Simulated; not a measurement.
# Se4Si2Cd, a composed functional: a self-consistent calculation at fixed positions

Program: an electronic-structure code (development build), plane waves with its own PAW datasets. The cell is a known structure type with other elements put in, at an estimated volume. It was generated, and needn't be a real material.

## Input

Lengths are in Å, energies in eV and positions fractional. Keys for the starting density, mixing and convergence are left out.

```yaml
crystal:
  lattice:
    - [0.0, 5.849878, 0.0]
    - [5.849878, 0.0, 0.0]
    - [2.924939, 2.924939, -5.435592]
  atoms:
    - { symbol: Se, position: [0.405, 0.405, 0.73] }
    - { symbol: Se, position: [0.595, 0.135, 0.27] }
    - { symbol: Se, position: [0.865, 0.865, 0.73] }
    - { symbol: Se, position: [0.135, 0.595, 0.27] }
    - { symbol: Si, position: [0.75, 0.25, 0.5] }
    - { symbol: Si, position: [0.5, 0.5, 0.0] }
    - { symbol: Cd, position: [0.0, 0.0, 0.0] }
kpoints:
  mp_grid: { grid: [4, 4, 4], shift: [0.0, 0.0, 0.0] }
magnetization:
  spin_polarized: false
scf:
  occupations: { method: fermi_dirac, width: 0.1235 }
  lower_state_search: "off"
hamiltonian:
  pseudopotentials: { kind: paw }
  xc: { exchange: r2scan, correlation: pbesol }
basis:
  ecutwfc: 500
```

## Result

- Free energy: -31496.7817 eV per cell, -4499.5402 eV per atom (its zero depends on the PAW datasets)
- Energy extrapolated to zero smearing: -31496.6679 eV per cell
- Valence electrons: 92
- k-points at the start of the run: 14
- Spin: not polarised

Electrons near each atom are the smooth valence density's integral over a sphere (radii in Å: Se 1.40, Si 1.40, Cd 1.40). The spheres may overlap, only waves up to 11 Å⁻¹ are summed, and the values aren't ionic charges.

| Atom | Electrons |
|---|---|
| Se 1 | 15.12 |
| Se 2 | 15.12 |
| Se 3 | 15.12 |
| Se 4 | 15.12 |
| Si 5 | 3.27 |
| Si 6 | 3.30 |
| Cd 7 | 18.70 |

Long-wave Fourier components of the smooth valence density, as its integral over the cell times exp(-iG·r), in electrons:

| h k l | d, Å | Re | Im |
|---|---|---|---|
| 0 0 1 | 5.436 | 10.3 | 0.00 |
| 0 1 0 | 5.151 | 10.1 | -2.40 |
| 0 1 1 | 5.151 | 10.1 | 2.40 |
| 1 0 0 | 5.151 | 10.1 | 2.40 |
| 1 0 1 | 5.151 | 10.1 | -2.40 |
| 1 1 1 | 4.136 | 16.6 | 0.00 |
| 1 -1 0 | 4.136 | 16.6 | 0.00 |
| 1 1 0 | 3.292 | 16.7 | 45.1 |
| 1 1 2 | 3.292 | 16.7 | -45.1 |
| 1 -1 1 | 3.292 | 16.7 | 45.1 |
| 1 -1 -1 | 3.292 | 16.7 | -45.1 |
| 0 1 2 | 3.081 | 17.3 | -0.93 |
| 0 1 -1 | 3.081 | 17.3 | 0.93 |
| 1 0 2 | 3.081 | 17.3 | 0.93 |

This state isn't known to be the ground state.
